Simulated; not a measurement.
# EuRe2Ir2, PBE: a self-consistent calculation at fixed positions

Program: an electronic-structure code (development build), plane waves with its own PAW datasets. The cell is a known structure type with other elements put in, then strained and with its atoms displaced. It was generated, and needn't be a real material.

## Input

Lengths are in Å, energies in eV and positions fractional. Keys for the starting density, mixing and convergence are left out.

```yaml
crystal:
  lattice:
    - [-0.017896, 4.099659, 0.067551]
    - [4.113824, -0.017896, 0.067055]
    - [1.964779, 1.957082, -4.948293]
  atoms:
    - { symbol: Eu, position: [0.010751, 0.992128, 0.001426] }
    - { symbol: Re, position: [0.323589, 0.394015, 0.23612] }
    - { symbol: Re, position: [0.64666, 0.625748, 0.74126] }
    - { symbol: Ir, position: [0.681579, 0.203363, 0.546922] }
    - { symbol: Ir, position: [0.221242, 0.743562, 0.519659] }
kpoints:
  mp_grid: { grid: [5, 5, 4], shift: [0.0, 0.5, 0.5] }
magnetization:
  spin_polarized: false
scf:
  occupations: { method: fermi_dirac }
  lower_state_search: "off"
hamiltonian:
  pseudopotentials: { kind: paw }
  xc: pbe
basis:
  ecutwfc: 420
```

## Result

- Free energy: -54364.2985 eV per cell, -10872.8597 eV per atom (its zero depends on the PAW datasets)
- Energy extrapolated to zero smearing: -54363.8991 eV per cell
- Valence electrons: 81
- k-points at the start of the run: 50
- Spin: not polarised

Electrons near each atom are the smooth valence density's integral over a sphere (radii in Å: Eu 1.40, Re 1.40, Ir 1.40). The spheres may overlap, only waves up to 11 Å⁻¹ are summed, and the values aren't ionic charges.

| Atom | Electrons |
|---|---|
| Eu 1 | 14.93 |
| Re 2 | 14.02 |
| Re 3 | 14.77 |
| Ir 4 | 16.68 |
| Ir 5 | 16.68 |

Long-wave Fourier components of the smooth valence density, as its integral over the cell times exp(-iG·r), in electrons:

| h k l | d, Å | Re | Im |
|---|---|---|---|
| 0 0 1 | 5.011 | -13.1 | 5.63 |
| 0 1 0 | 3.849 | -0.64 | 2.04 |
| 1 0 0 | 3.838 | -2.02 | -2.72 |
| 0 1 1 | 3.761 | -3.17 | 0.41 |
| 1 0 1 | 3.749 | -4.72 | -3.65 |
| 1 -1 0 | 2.917 | 5.25 | -1.41 |
| 1 1 1 | 2.889 | 6.43 | -3.63 |
| 0 1 -1 | 2.636 | 14.2 | -2.08 |
| 1 0 -1 | 2.633 | 23.4 | 1.54 |
| 1 1 0 | 2.555 | 20.1 | 7.09 |
| 0 1 2 | 2.552 | 17.2 | 1.24 |
| 1 0 2 | 2.548 | 15.4 | 0.77 |
| 1 -1 -1 | 2.521 | 19.7 | 4.37 |
| 1 -1 1 | 2.520 | 28.0 | -1.25 |

This state isn't known to be the ground state.
